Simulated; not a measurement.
# Cs2VCl6Na, r2SCAN: a self-consistent calculation at fixed positions

Program: an electronic-structure code (development build), plane waves with its own PAW datasets. The cell is a known structure type with other elements put in, at an estimated volume. It was generated, and needn't be a real material.

## Input

Lengths are in Å, energies in eV and positions fractional. Keys for the starting density, mixing and convergence are left out.

```yaml
crystal:
  lattice:
    - [0.0, 5.14357781, 5.14357781]
    - [5.14357781, 0.0, 5.14357781]
    - [5.14357781, 5.14357781, 0.0]
  atoms:
    - { symbol: Cs, position: [0.75, 0.75, 0.75] }
    - { symbol: Cs, position: [0.25, 0.25, 0.25] }
    - { symbol: V, position: [0.0, 0.0, 0.0], spin: 2.0 }
    - { symbol: Cl, position: [0.7696, 0.7696, 0.2304] }
    - { symbol: Cl, position: [0.2304, 0.2304, 0.7696] }
    - { symbol: Cl, position: [0.2304, 0.7696, 0.7696] }
    - { symbol: Cl, position: [0.7696, 0.2304, 0.2304] }
    - { symbol: Cl, position: [0.7696, 0.2304, 0.7696] }
    - { symbol: Cl, position: [0.2304, 0.7696, 0.2304] }
    - { symbol: Na, position: [0.5, 0.5, 0.5] }
kpoints:
  mp_grid: { grid: [3, 3, 3], shift: [0.0, 0.0, 0.0] }
magnetization:
  spin_polarized: true
scf:
  occupations: { method: fermi_dirac }
hamiltonian:
  pseudopotentials: { kind: paw }
  xc: r2scan
basis:
  ecutwfc: 500
```

## Result

- Free energy: -22299.2214 eV per cell, -2229.9221 eV per atom (its zero depends on the PAW datasets)
- Energy extrapolated to zero smearing: -22299.2163 eV per cell
- Valence electrons: 82
- k-points at the start of the run: 14 (the crystal's symmetry wasn't imposed)
- Spin: collinear
- Total spin moment of the cell: about 2.0 μB

Electrons near each atom are the smooth valence density's integral over a sphere (radii in Å: Cs 1.40, V 1.40, Cl 1.28, Na 1.40). The spheres may overlap, only waves up to 11 Å⁻¹ are summed, and the values aren't ionic charges. The spin moments are the program's own, from other spheres that don't overlap.

| Atom | Electrons | Spin moment, μB |
|---|---|---|
| Cs 1 | 6.68 | 0.00 |
| Cs 2 | 6.68 | 0.00 |
| V 3 | 12.12 | 1.72 |
| Cl 4 | 6.28 | 0.00 |
| Cl 5 | 6.28 | 0.00 |
| Cl 6 | 6.28 | 0.00 |
| Cl 7 | 6.28 | 0.00 |
| Cl 8 | 6.28 | 0.00 |
| Cl 9 | 6.28 | 0.00 |
| Na 10 | 8.25 | 0.00 |

Long-wave Fourier components of the smooth valence density, as its integral over the cell times exp(-iG·r), in electrons:

| h k l | d, Å | Re | Im |
|---|---|---|---|
| 0 0 1 | 5.939 | 7.56 | 0.00 |
| 0 1 0 | 5.939 | 7.57 | 0.00 |
| 1 0 0 | 5.939 | 7.56 | 0.00 |
| 1 1 1 | 5.939 | 7.56 | 0.00 |
| 0 1 1 | 5.144 | 18.2 | 0.00 |
| 1 0 1 | 5.144 | 18.2 | 0.00 |
| 1 1 0 | 5.144 | 18.2 | 0.00 |
| 0 1 -1 | 3.637 | 16.2 | 0.00 |
| 1 0 -1 | 3.637 | 16.1 | 0.00 |
| 1 1 2 | 3.637 | 16.1 | 0.00 |
| 1 2 1 | 3.637 | 16.2 | 0.00 |
| 1 -1 0 | 3.637 | 16.2 | 0.00 |
| 2 1 1 | 3.637 | 16.1 | 0.00 |
| 0 1 2 | 3.102 | 0.77 | 0.00 |

This state isn't known to be the ground state.
